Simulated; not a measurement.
# Y8Ba4, r2SCAN: a self-consistent calculation at fixed positions

Program: an electronic-structure code (development build), plane waves with its own PAW datasets. The cell is a known structure type with other elements put in, at an estimated volume. It was generated, and needn't be a real material.

## Input

Lengths are in Å, energies in eV and positions fractional. Keys for the starting density, mixing and convergence are left out.

```yaml
crystal:
  lattice:
    - [8.060771, 0.0, 0.0]
    - [0.0, 4.792012, 0.0]
    - [0.0, 0.0, 9.662625]
  atoms:
    - { symbol: "Y", position: [0.1393, 0.25, 0.4265] }
    - { symbol: "Y", position: [0.3607, 0.75, 0.9265] }
    - { symbol: "Y", position: [0.6393, 0.25, 0.0735] }
    - { symbol: "Y", position: [0.8607, 0.75, 0.5735] }
    - { symbol: Ba, position: [0.2366, 0.25, 0.1215] }
    - { symbol: Ba, position: [0.2634, 0.75, 0.6215] }
    - { symbol: Ba, position: [0.7366, 0.25, 0.3785] }
    - { symbol: Ba, position: [0.7634, 0.75, 0.8785] }
    - { symbol: "Y", position: [0.029, 0.25, 0.8387] }
    - { symbol: "Y", position: [0.471, 0.75, 0.3387] }
    - { symbol: "Y", position: [0.529, 0.25, 0.6613] }
    - { symbol: "Y", position: [0.971, 0.75, 0.1613] }
kpoints:
  mp_grid: { grid: [3, 4, 2], shift: [0.5, 0.0, 0.5] }
magnetization:
  spin_polarized: false
scf:
  occupations: { method: fermi_dirac }
  lower_state_search: "off"
hamiltonian:
  pseudopotentials: { kind: paw }
  xc: r2scan
basis:
  ecutwfc: 500
```

## Result

- Free energy: -54728.8213 eV per cell, -4560.7351 eV per atom (its zero depends on the PAW datasets)
- Energy extrapolated to zero smearing: -54728.6255 eV per cell
- Valence electrons: 128
- k-points at the start of the run: 6
- Spin: not polarised

Electrons near each atom are the smooth valence density's integral over a sphere (radii in Å: Y 1.40, Ba 1.40). The spheres may overlap, only waves up to 11 Å⁻¹ are summed, and the values aren't ionic charges.

| Atom | Electrons |
|---|---|
| Y 1 | 8.96 |
| Y 2 | 8.96 |
| Y 3 | 8.96 |
| Y 4 | 8.96 |
| Ba 5 | 7.64 |
| Ba 6 | 7.64 |
| Ba 7 | 7.64 |
| Ba 8 | 7.64 |
| Y 9 | 8.85 |
| Y 10 | 8.85 |
| Y 11 | 8.85 |
| Y 12 | 8.85 |

Long-wave Fourier components of the smooth valence density, as its integral over the cell times exp(-iG·r), in electrons:

| h k l | d, Å | Re | Im |
|---|---|---|---|
| 1 0 1 | 6.190 | -0.14 | 0.00 |
| 1 0 -1 | 6.190 | -0.14 | 0.00 |
| 0 0 2 | 4.831 | 6.23 | 0.00 |
| 0 1 1 | 4.293 | -3.83 | 0.00 |
| 0 1 -1 | 4.293 | 3.83 | 0.00 |
| 1 0 2 | 4.144 | 0.53 | 0.00 |
| 1 0 -2 | 4.144 | -0.53 | 0.00 |
| 2 0 0 | 4.030 | 0.44 | 0.00 |
| 1 1 1 | 3.789 | 1.78 | 0.00 |
| 1 1 -1 | 3.789 | 1.78 | 0.00 |
| 1 -1 1 | 3.789 | -1.78 | 0.00 |
| 1 -1 -1 | 3.789 | -1.78 | 0.00 |
| 2 0 1 | 3.720 | -5.73 | 0.00 |
| 2 0 -1 | 3.720 | 5.73 | 0.00 |

This state isn't known to be the ground state.
